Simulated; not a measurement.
# Sb2Te3, RPBE: a self-consistent calculation at fixed positions

Program: an electronic-structure code (development build), plane waves with its own PAW datasets. The cell matches entry 9007590 of the Crystallography Open Database, at 0.979 times its volume per atom.

## Input

Lengths are in Å, energies in eV and positions fractional. Keys for the starting density, mixing and convergence are left out.

```yaml
crystal:
  lattice:
    - [2.11659396, 1.22201532, 10.0793058]
    - [-2.11659396, 1.22201532, 10.0793058]
    - [0.0, -2.44403064, 10.0793058]
  atoms:
    - { symbol: Sb, position: [0.3988, 0.3988, 0.3988] }
    - { symbol: Sb, position: [0.6012, 0.6012, 0.6012] }
    - { symbol: Te, position: [0.7872, 0.7872, 0.7872] }
    - { symbol: Te, position: [0.2128, 0.2128, 0.2128] }
    - { symbol: Te, position: [0.0, 0.0, 0.0] }
kpoints:
  mp_grid: { grid: [5, 5, 5], shift: [0.0, 0.0, 0.0] }
magnetization:
  spin_polarized: false
scf:
  occupations: { method: tetrahedron }
  lower_state_search: "off"
hamiltonian:
  pseudopotentials: { kind: paw }
  xc: rpbe
basis:
  ecutwfc: 420
```

## Result

- Free energy: -33953.2617 eV per cell, -6790.6523 eV per atom (its zero depends on the PAW datasets)
- Valence electrons: 78
- k-points at the start of the run: 19
- Spin: not polarised

Electrons near each atom are the smooth valence density's integral over a sphere (radii in Å: Sb 1.40, Te 1.40). The spheres may overlap, only waves up to 11 Å⁻¹ are summed, and the values aren't ionic charges.

| Atom | Electrons |
|---|---|
| Sb 1 | 12.95 |
| Sb 2 | 12.95 |
| Te 3 | 14.06 |
| Te 4 | 14.06 |
| Te 5 | 14.11 |

Long-wave Fourier components of the smooth valence density, as its integral over the cell times exp(-iG·r), in electrons:

| h k l | d, Å | Re | Im |
|---|---|---|---|
| 1 1 1 | 10.079 | 4.96 | 0.00 |
| 2 2 2 | 5.040 | -10.1 | 0.00 |
| 0 1 0 | 3.639 | -0.41 | 0.00 |
| 1 0 0 | 3.639 | -0.41 | 0.00 |
| 0 0 1 | 3.639 | -0.41 | 0.00 |
| 1 1 0 | 3.563 | -2.54 | 0.00 |
| 0 1 1 | 3.563 | -2.54 | 0.00 |
| 1 0 1 | 3.563 | -2.54 | 0.00 |
| 3 3 3 | 3.360 | 11.7 | 0.00 |
| 1 2 1 | 3.299 | 6.53 | 0.00 |
| 2 1 1 | 3.299 | 6.53 | 0.00 |
| 1 1 2 | 3.299 | 6.53 | 0.00 |
| 2 2 1 | 3.135 | 45.9 | 0.00 |
| 1 2 2 | 3.135 | 45.9 | 0.00 |

This state isn't known to be the ground state.
